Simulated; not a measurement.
# As2Rh2LaCe, PBE +U: a self-consistent calculation at fixed positions

Program: an electronic-structure code (development build), plane waves with its own PAW datasets. The cell is a crystal's, with a point defect. It was generated, and needn't be a real material.

## Input

Lengths are in Å, energies in eV and positions fractional. Keys for the starting density, mixing and convergence are left out.

```yaml
crystal:
  lattice:
    - [-0.004492, 4.237656, 0.001812]
    - [4.242325, -0.004492, 0.006837]
    - [2.10671, 2.113347, -7.55141]
  atoms:
    - { symbol: As, position: [0.959791, 0.015581, 0.995892] }
    - { symbol: As, position: [0.785513, 0.225498, 0.469155] }
    - { symbol: Rh, position: [0.186242, 0.189038, 0.667649] }
    - { symbol: Rh, position: [0.899523, 0.397162, 0.175994] }
    - { symbol: La, position: [0.563995, 0.592007, 0.829641] }
    - { symbol: Ce, position: [0.289733, 0.810339, 0.345151] }
kpoints:
  mp_grid: { grid: [5, 5, 3], shift: [0.5, 0.5, 0.5] }
magnetization:
  spin_polarized: false
scf:
  occupations: { method: fermi_dirac, width: 0.0131 }
hamiltonian:
  pseudopotentials: { kind: paw }
  xc: pbe
  hubbard:
    projectors: all-electron-ortho-atomic
    sites:
      - { species: Ce, l: f, u_eff: 4.71 }
      - { species: Rh, l: d, u_eff: 2.98 }
basis:
  ecutwfc: 420
```

## Result

- Free energy: -35344.0537 eV per cell, -5890.6756 eV per atom (its zero depends on the PAW datasets)
- Energy extrapolated to zero smearing: -35344.0514 eV per cell
- Valence electrons: 87
- k-points at the start of the run: 38
- Spin: not polarised

Electrons near each atom are the smooth valence density's integral over a sphere (radii in Å: As 1.40, Rh 1.40, La 1.40, Ce 1.40). The spheres may overlap, only waves up to 11 Å⁻¹ are summed, and the values aren't ionic charges.

| Atom | Electrons |
|---|---|
| As 1 | 14.26 |
| As 2 | 14.45 |
| Rh 3 | 16.39 |
| Rh 4 | 16.59 |
| La 5 | 8.15 |
| Ce 6 | 9.21 |

Eigenvalues of the Hubbard occupation matrices (for one spin):

- Rh 3 4d: 0.81 0.83 0.86 0.89 0.90
- Rh 4 4d: 0.79 0.84 0.86 0.89 0.90
- Ce 6 4f: 0.01 0.01 0.01 0.01 0.01 0.02 0.41

Long-wave Fourier components of the smooth valence density, as its integral over the cell times exp(-iG·r), in electrons:

| h k l | d, Å | Re | Im |
|---|---|---|---|
| 0 0 1 | 7.556 | -1.75 | -3.03 |
| 0 1 0 | 4.088 | 5.53 | -23.5 |
| 1 0 0 | 4.081 | 22.7 | 5.96 |
| 0 1 1 | 4.081 | 2.67 | 18.0 |
| 1 0 1 | 4.079 | 21.6 | -2.84 |
| 0 0 2 | 3.778 | 2.71 | -5.64 |
| 0 1 -1 | 3.250 | -3.05 | 2.87 |
| 1 0 -1 | 3.244 | -3.02 | 11.7 |
| 1 0 2 | 3.241 | 2.63 | -0.12 |
| 0 1 2 | 3.240 | -0.53 | -0.74 |
| 1 -1 0 | 3.001 | -0.42 | 7.65 |
| 1 1 1 | 2.995 | -0.60 | -5.33 |
| 1 -1 1 | 2.791 | 11.6 | 26.4 |
| 1 -1 -1 | 2.788 | 12.3 | -25.6 |

This state isn't known to be the ground state.
